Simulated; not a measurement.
# Ge2Nb, ωPBEh: a self-consistent calculation at fixed positions

Program: an electronic-structure code (development build), plane waves with its own PAW datasets. The cell is a known structure type with other elements put in, at an estimated volume. It was generated, and needn't be a real material.

## Input

Lengths are in Å, energies in eV and positions fractional. Keys for the starting density, mixing and convergence are left out.

```yaml
crystal:
  lattice:
    - [1.858831, 3.219585, 0.0]
    - [-1.858831, 3.219585, 0.0]
    - [0.0, 0.0, 3.982694]
  atoms:
    - { symbol: Ge, position: [0.3333, 0.3334, 0.5] }
    - { symbol: Ge, position: [0.6666, 0.6667, 0.5] }
    - { symbol: Nb, position: [0.0, 0.0, 0.0] }
kpoints:
  mp_grid: { grid: [4, 4, 3], shift: [0, 0, 0] }
magnetization:
  spin_polarized: false
scf:
  occupations: { method: fermi_dirac }
hamiltonian:
  pseudopotentials: { kind: paw }
  xc: wpbeh
basis:
  ecutwfc: 420
```

## Result

The hybrid ran on the mesh above. Its free energy and density were then corrected to a 6×6×5 mesh, by adding the change that a PBE run showed between the two meshes.

- Free energy: -13140.5331 eV per cell, -4380.1777 eV per atom (its zero depends on the PAW datasets)
- Valence electrons: 41
- k-points at the start of the run: 14
- Spin: not polarised

Electrons near each atom are the smooth valence density's integral over a sphere (radii in Å: Ge 1.40, Nb 1.40). The spheres may overlap, only waves up to 11 Å⁻¹ are summed, and the values aren't ionic charges.

| Atom | Electrons |
|---|---|
| Ge 1 | 13.99 |
| Ge 2 | 13.99 |
| Nb 3 | 11.22 |

Long-wave Fourier components of the smooth valence density, as the integral over the cell of the density times exp(-iG·r), in electrons:

| h k l | d, Å | Re | Im |
|---|---|---|---|
| 0 0 1 | 3.983 | -13.5 | 0.00 |
| 0 1 0 | 3.220 | -2.79 | 0.00 |
| 1 0 0 | 3.220 | -2.79 | 0.00 |
| 1 1 0 | 3.220 | -2.79 | 0.00 |
| 0 1 1 | 2.504 | 14.0 | 0.00 |
| 0 1 -1 | 2.504 | 14.0 | 0.00 |
| 1 0 1 | 2.504 | 14.0 | 0.00 |
| 1 0 -1 | 2.504 | 14.0 | 0.00 |
| 1 1 1 | 2.504 | 14.0 | 0.00 |
| 1 1 -1 | 2.504 | 14.0 | 0.00 |
| 0 0 2 | 1.991 | 18.2 | 0.00 |
| 1 -1 0 | 1.859 | 16.9 | 0.01 |
| 1 2 0 | 1.859 | 16.9 | 0.00 |
| 2 1 0 | 1.859 | 16.9 | 0.00 |

This state isn't known to be the ground state.
